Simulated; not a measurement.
# Cl4Ti4F, r2SCAN: a self-consistent calculation at fixed positions

Program: an electronic-structure code (development build), plane waves with its own PAW datasets. The cell is a crystal's, with a point defect. It was generated, and needn't be a real material.

## Input

Lengths are in Å, energies in eV and positions fractional. Keys for the starting density, mixing and convergence are left out.

```yaml
crystal:
  lattice:
    - [6.971334, 0.029379, -0.086235]
    - [0.029379, 7.229049, -0.09809]
    - [-0.043118, -0.049045, 3.627009]
  atoms:
    - { symbol: Cl, position: [0.005367, 0.021089, 0.01282] }
    - { symbol: Cl, position: [0.998226, 0.529599, 0.046952] }
    - { symbol: Cl, position: [0.491695, 0.030806, 0.012492] }
    - { symbol: Cl, position: [0.483387, 0.516899, 0.029067] }
    - { symbol: Ti, position: [0.263191, 0.261571, 0.49152] }
    - { symbol: Ti, position: [0.242074, 0.73866, 0.538054] }
    - { symbol: Ti, position: [0.755076, 0.226106, 0.487377] }
    - { symbol: Ti, position: [0.755289, 0.733828, 0.525388] }
    - { symbol: F, position: [0.998595, 0.721782, 0.891141] }
kpoints:
  mp_grid: { grid: [3, 3, 5], shift: [0.5, 0.0, 0.5] }
magnetization:
  spin_polarized: false
scf:
  occupations: { method: methfessel_paxton, width: 0.0325 }
  lower_state_search: "off"
hamiltonian:
  pseudopotentials: { kind: paw }
  xc: r2scan
basis:
  ecutwfc: 500
```

## Result

- Free energy: -15154.3678 eV per cell, -1683.8186 eV per atom (its zero depends on the PAW datasets)
- Energy extrapolated to zero smearing: -15154.3675 eV per cell
- Valence electrons: 83
- k-points at the start of the run: 23
- Spin: not polarised

Electrons near each atom are the smooth valence density's integral over a sphere (radii in Å: Cl 1.28, Ti 1.40, F 0.96). The spheres may overlap, only waves up to 11 Å⁻¹ are summed, and the values aren't ionic charges.

| Atom | Electrons |
|---|---|
| Cl 1 | 6.24 |
| Cl 2 | 7.26 |
| Cl 3 | 6.18 |
| Cl 4 | 6.17 |
| Ti 5 | 10.41 |
| Ti 6 | 10.55 |
| Ti 7 | 10.41 |
| Ti 8 | 10.55 |
| F 9 | 7.07 |

Long-wave Fourier components of the smooth valence density, as its integral over the cell times exp(-iG·r), in electrons:

| h k l | d, Å | Re | Im |
|---|---|---|---|
| 0 1 0 | 7.227 | -2.23 | 6.33 |
| 1 0 0 | 6.970 | 7.00 | -0.98 |
| 1 1 0 | 5.036 | -1.10 | 10.1 |
| 1 -1 0 | 4.997 | -0.84 | -6.21 |
| 0 0 1 | 3.625 | -11.2 | 2.95 |
| 0 2 0 | 3.613 | -21.2 | -11.3 |
| 2 0 0 | 3.485 | -9.77 | 2.82 |
| 0 1 -1 | 3.276 | 7.74 | 3.91 |
| 1 0 -1 | 3.248 | 3.24 | -3.84 |
| 1 2 0 | 3.218 | -1.72 | -2.58 |
| 0 1 1 | 3.206 | -7.09 | 4.47 |
| 1 -2 0 | 3.198 | -8.95 | 1.82 |
| 1 0 1 | 3.185 | 4.58 | 2.30 |
| 2 1 0 | 3.149 | 1.68 | 4.21 |

This state isn't known to be the ground state.
